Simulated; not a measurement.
# Sn, r2SCAN: a self-consistent calculation at fixed positions

Program: an electronic-structure code (development build), plane waves with its own PAW datasets. The system is an isolated atom, molecule or cluster in a periodic box.

## Input

Lengths are in Å, energies in eV and positions fractional. Keys for the starting density, mixing and convergence are left out.

```yaml
crystal:
  lattice:
    - [11.123081, 0.0, 0.0]
    - [0.0, 11.6906, 0.0]
    - [0.0, 0.0, 9.450138]
  atoms:
    - { symbol: Sn, position: [0.628378, 0.6383, 0.155713] }
kpoints:
  mp_grid: { grid: [1, 1, 1], shift: [0.0, 0.0, 0.0] }
magnetization:
  spin_polarized: false
scf:
  occupations: { method: fermi_dirac }
  lower_state_search: "off"
hamiltonian:
  pseudopotentials: { kind: paw }
  xc: r2scan
basis:
  ecutwfc: 500
```

## Result

- Free energy: -6034.6833 eV per cell, -6034.6833 eV per atom (its zero depends on the PAW datasets)
- Energy extrapolated to zero smearing: -6034.4924 eV per cell
- Valence electrons: 14
- k-points at the start of the run: 1
- Spin: not polarised

Electrons near each atom are the smooth valence density's integral over a sphere (radii in Å: Sn 1.40). The spheres may overlap, only waves up to 11 Å⁻¹ are summed, and the values aren't ionic charges.

| Atom | Electrons |
|---|---|
| Sn 1 | 11.95 |

Long-wave Fourier components of the smooth valence density, as its integral over the cell times exp(-iG·r), in electrons:

| h k l | d, Å | Re | Im |
|---|---|---|---|
| 0 1 0 | 11.691 | -8.61 | 10.2 |
| 1 0 0 | 11.123 | -9.19 | 9.58 |
| 0 0 1 | 9.450 | 7.27 | -10.8 |
| 1 1 0 | 8.058 | -1.33 | -12.6 |
| 1 -1 0 | 8.058 | 12.7 | 0.79 |
| 0 1 1 | 7.349 | 3.40 | 12.0 |
| 0 1 -1 | 7.349 | -12.4 | -1.36 |
| 1 0 1 | 7.202 | 2.64 | 12.1 |
| 1 0 -1 | 7.202 | -12.2 | -2.12 |
| 1 1 1 | 6.132 | -10.5 | -5.57 |
| 1 1 -1 | 6.132 | 9.11 | -7.63 |
| 1 -1 1 | 6.132 | 7.24 | -9.43 |
| 1 -1 -1 | 6.132 | 6.01 | 10.3 |
| 0 2 0 | 5.845 | -1.95 | -11.5 |

This state isn't known to be the ground state.
